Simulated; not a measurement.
# Ca8O8, PBE +U: a self-consistent calculation at fixed positions

Program: an electronic-structure code (development build), plane waves with its own PAW datasets. The cell is a crystal's, with a point defect. It was generated, and needn't be a real material.

## Input

Lengths are in Å, energies in eV and positions fractional. Keys for the starting density, mixing and convergence are left out.

```yaml
crystal:
  lattice:
    - [0.0, 4.76445997, 4.76445997]
    - [4.76445997, 0.0, 4.76445997]
    - [4.76445997, 4.76445997, 0.0]
  atoms:
    - { symbol: Ca, position: [0.0, 0.0, 0.0] }
    - { symbol: Ca, position: [0.009436796, 0.009436796, 0.490563204] }
    - { symbol: Ca, position: [0.009436796, 0.490563204, 0.009436796] }
    - { symbol: Ca, position: [0.009436796, 0.490563204, 0.490563204] }
    - { symbol: Ca, position: [0.490563204, 0.009436796, 0.009436796] }
    - { symbol: Ca, position: [0.490563204, 0.009436796, 0.490563204] }
    - { symbol: Ca, position: [0.490563204, 0.490563204, 0.009436796] }
    - { symbol: Ca, position: [0.5, 0.5, 0.5] }
    - { symbol: O, position: [0.25, 0.25, 0.25] }
    - { symbol: O, position: [0.25, 0.25, 0.75] }
    - { symbol: O, position: [0.25, 0.75, 0.25] }
    - { symbol: O, position: [0.25, 0.75, 0.75] }
    - { symbol: O, position: [0.75, 0.25, 0.25] }
    - { symbol: O, position: [0.75, 0.25, 0.75] }
    - { symbol: O, position: [0.75, 0.75, 0.25] }
    - { symbol: O, position: [0.75, 0.75, 0.75], spin: 1.0 }
kpoints:
  mp_grid: { grid: [3, 3, 3], shift: [0.0, 0.0, 0.0] }
magnetization:
  spin_polarized: true
scf:
  occupations: { method: fermi_dirac }
hamiltonian:
  pseudopotentials: { kind: paw }
  xc: pbe
  hubbard:
    projectors: all-electron-ortho-atomic
    sites: [{ species: O, l: p, u_eff: 8.37 }]
basis:
  ecutwfc: 420
total_charge: 1
```

## Result

- Free energy: -19094.3068 eV per cell, -1193.3942 eV per atom (its zero depends on the PAW datasets)
- Energy extrapolated to zero smearing: -19094.3068 eV per cell
- Valence electrons: 127
- k-points at the start of the run: 14 (the crystal's symmetry wasn't imposed)
- Spin: collinear
- Total spin moment of the cell: about 1.0 μB

Electrons near each atom are the smooth valence density's integral over a sphere (radii in Å: Ca 1.40, O 0.95). The spheres may overlap, only waves up to 11 Å⁻¹ are summed, and the values aren't ionic charges. The spin moments are the program's own, from other spheres that don't overlap.

| Atom | Electrons | Spin moment, μB |
|---|---|---|
| Ca 1 | 8.61 | 0.00 |
| Ca 2 | 8.61 | 0.00 |
| Ca 3 | 8.61 | 0.00 |
| Ca 4 | 8.61 | 0.00 |
| Ca 5 | 8.61 | 0.00 |
| Ca 6 | 8.61 | 0.00 |
| Ca 7 | 8.61 | 0.00 |
| Ca 8 | 8.61 | 0.00 |
| O 9 | 5.84 | 0.00 |
| O 10 | 5.78 | 0.00 |
| O 11 | 5.78 | 0.01 |
| O 12 | 5.78 | 0.00 |
| O 13 | 5.78 | 0.00 |
| O 14 | 5.78 | 0.00 |
| O 15 | 5.78 | 0.00 |
| O 16 | 5.49 | 0.88 |

Long-wave Fourier components of the smooth valence density, as its integral over the cell times exp(-iG·r), in electrons:

| h k l | d, Å | Re | Im |
|---|---|---|---|
| 0 0 1 | 5.502 | 0.00 | -3.10 |
| 0 1 0 | 5.502 | 0.00 | -3.17 |
| 1 0 0 | 5.502 | 0.00 | -3.10 |
| 1 1 1 | 5.502 | 0.00 | 3.17 |
| 0 1 1 | 4.764 | 0.34 | 0.00 |
| 1 0 1 | 4.764 | 0.41 | 0.00 |
| 1 1 0 | 4.764 | 0.34 | 0.00 |
| 0 1 -1 | 3.369 | -0.16 | 0.00 |
| 1 0 -1 | 3.369 | 0.04 | 0.00 |
| 1 1 2 | 3.369 | -0.16 | 0.00 |
| 1 2 1 | 3.369 | -0.23 | 0.00 |
| 1 -1 0 | 3.369 | -0.16 | 0.00 |
| 2 1 1 | 3.369 | -0.16 | 0.00 |
| 0 1 2 | 2.873 | 0.00 | -0.50 |

This state isn't known to be the ground state.
